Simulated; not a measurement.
# K2F12Rh2Rb4, r2SCAN: a self-consistent calculation at fixed positions

Program: an electronic-structure code (development build), plane waves with its own PAW datasets. The cell is strained, with displaced atoms. It was generated, and needn't be a real material.

## Input

Lengths are in Å, energies in eV and positions fractional. Keys for the starting density, mixing and convergence are left out.

```yaml
crystal:
  lattice:
    - [-4.247003, 8.892562, 4.52559]
    - [4.440814, 0.141104, 4.437193]
    - [4.429743, 4.461564, 0.152174]
  atoms:
    - { symbol: K, position: [0.230658, 0.709225, 0.520815] }
    - { symbol: K, position: [0.755891, 0.262104, 0.498801] }
    - { symbol: F, position: [0.391392, 0.59184, 0.243644] }
    - { symbol: F, position: [0.893859, 0.124302, 0.20443] }
    - { symbol: F, position: [0.114161, 0.920288, 0.203774] }
    - { symbol: F, position: [0.591663, 0.387395, 0.209107] }
    - { symbol: F, position: [0.114462, 0.88704, 0.74408] }
    - { symbol: F, position: [0.606164, 0.403742, 0.786106] }
    - { symbol: F, position: [0.391483, 0.621927, 0.778891] }
    - { symbol: F, position: [0.875501, 0.099973, 0.79237] }
    - { symbol: F, position: [0.106313, 0.307763, 0.780956] }
    - { symbol: F, position: [0.598969, 0.825554, 0.776579] }
    - { symbol: F, position: [0.398683, 0.133792, 0.211539] }
    - { symbol: F, position: [0.880705, 0.645227, 0.227266] }
    - { symbol: Rh, position: [0.002117, 0.003895, 0.031664] }
    - { symbol: Rh, position: [0.504842, 0.487083, 0.018353] }
    - { symbol: Rb, position: [0.113867, 0.394127, 0.255017] }
    - { symbol: Rb, position: [0.615446, 0.893572, 0.233791] }
    - { symbol: Rb, position: [0.383423, 0.098303, 0.766067] }
    - { symbol: Rb, position: [0.850818, 0.603687, 0.771586] }
kpoints:
  mp_grid: { grid: [2, 4, 4], shift: [0.5, 0.0, 0.5] }
magnetization:
  spin_polarized: false
scf:
  occupations: { method: fermi_dirac }
  lower_state_search: "off"
hamiltonian:
  pseudopotentials: { kind: paw }
  xc: r2scan
basis:
  ecutwfc: 500
```

## Result

- Free energy: -38756.8247 eV per cell, -1937.8412 eV per atom (its zero depends on the PAW datasets)
- Energy extrapolated to zero smearing: -38756.8241 eV per cell
- Valence electrons: 172
- k-points at the start of the run: 16
- Spin: not polarised

Electrons near each atom are the smooth valence density's integral over a sphere (radii in Å: K 1.40, F 0.96, Rh 1.40, Rb 1.40). The spheres may overlap, only waves up to 11 Å⁻¹ are summed, and the values aren't ionic charges.

| Atom | Electrons |
|---|---|
| K 1 | 7.99 |
| K 2 | 7.99 |
| F 3 | 6.77 |
| F 4 | 6.85 |
| F 5 | 6.86 |
| F 6 | 7.06 |
| F 7 | 6.70 |
| F 8 | 6.82 |
| F 9 | 6.73 |
| F 10 | 6.71 |
| F 11 | 6.83 |
| F 12 | 6.77 |
| F 13 | 6.72 |
| F 14 | 6.73 |
| Rh 15 | 17.36 |
| Rh 16 | 18.05 |
| Rb 17 | 7.44 |
| Rb 18 | 7.45 |
| Rb 19 | 7.45 |
| Rb 20 | 7.45 |

Long-wave Fourier components of the smooth valence density, as its integral over the cell times exp(-iG·r), in electrons:

| h k l | d, Å | Re | Im |
|---|---|---|---|
| 1 0 0 | 10.150 | -1.86 | 1.14 |
| 0 1 1 | 5.376 | -0.21 | -3.90 |
| 1 0 1 | 5.269 | -2.15 | 0.97 |
| 0 1 0 | 5.248 | -1.02 | -2.26 |
| 1 1 1 | 5.226 | 28.4 | -3.90 |
| 2 0 0 | 5.075 | 30.7 | -1.74 |
| 1 -1 0 | 5.008 | 24.6 | -0.54 |
| 0 0 1 | 4.991 | 30.0 | -3.05 |
| 2 0 1 | 4.415 | 43.4 | -7.36 |
| 1 -1 -1 | 4.385 | 42.4 | 0.50 |
| 1 1 0 | 4.379 | 42.3 | -4.29 |
| 2 1 1 | 4.151 | -7.26 | 0.29 |
| 2 -1 0 | 3.989 | 1.25 | 3.59 |
| 1 0 -1 | 3.962 | -1.99 | 4.08 |

This state isn't known to be the ground state.
